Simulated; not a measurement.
# LuAs2, a composed functional: a self-consistent calculation at fixed positions

Program: an electronic-structure code (development build), plane waves with its own PAW datasets. The cell is a known structure type with other elements put in, at an estimated volume. It was generated, and needn't be a real material.

## Input

Lengths are in Å, energies in eV and positions fractional. Keys for the starting density, mixing and convergence are left out.

```yaml
crystal:
  lattice:
    - [0.0, 3.036088, 3.036088]
    - [3.036088, 0.0, 3.036088]
    - [3.036088, 3.036088, 0.0]
  atoms:
    - { symbol: Lu, position: [0.0, 0.0, 0.0] }
    - { symbol: As, position: [0.25, 0.25, 0.25] }
    - { symbol: As, position: [0.75, 0.75, 0.75] }
kpoints:
  mp_grid: { grid: [5, 5, 5], shift: [0.0, 0.0, 0.0] }
magnetization:
  spin_polarized: false
scf:
  occupations: { method: fermi_dirac, width: 0.0607 }
  lower_state_search: "off"
hamiltonian:
  pseudopotentials: { kind: paw }
  xc:
    exchange: { pbe: { weight: 1.0, kappa: 0.663, mu: 0.2164 } }
    correlation: pbe
basis:
  ecutwfc: 420
```

## Result

- Free energy: -24427.8054 eV per cell, -8142.6018 eV per atom (its zero depends on the PAW datasets)
- Energy extrapolated to zero smearing: -24427.7861 eV per cell
- Valence electrons: 55
- k-points at the start of the run: 10
- Spin: not polarised

Electrons near each atom are the smooth valence density's integral over a sphere (radii in Å: Lu 1.40, As 1.40). The spheres may overlap, only waves up to 11 Å⁻¹ are summed, and the values aren't ionic charges.

| Atom | Electrons |
|---|---|
| Lu 1 | 23.48 |
| As 2 | 14.32 |
| As 3 | 14.32 |

Long-wave Fourier components of the smooth valence density, as its integral over the cell times exp(-iG·r), in electrons:

| h k l | d, Å | Re | Im |
|---|---|---|---|
| 0 0 1 | 3.506 | 18.7 | 0.00 |
| 0 1 0 | 3.506 | 18.7 | 0.00 |
| 1 0 0 | 3.506 | 18.7 | 0.00 |
| 1 1 1 | 3.506 | 18.7 | 0.00 |
| 0 1 1 | 3.036 | -2.97 | 0.00 |
| 1 0 1 | 3.036 | -2.97 | 0.00 |
| 1 1 0 | 3.036 | -2.97 | 0.00 |
| 0 1 -1 | 2.147 | 28.8 | 0.00 |
| 1 0 -1 | 2.147 | 28.8 | 0.00 |
| 1 1 2 | 2.147 | 28.8 | 0.00 |
| 1 2 1 | 2.147 | 28.8 | 0.00 |
| 1 -1 0 | 2.147 | 28.8 | 0.00 |
| 2 1 1 | 2.147 | 28.8 | 0.00 |
| 1 1 -1 | 1.831 | 11.3 | 0.00 |

This state isn't known to be the ground state.
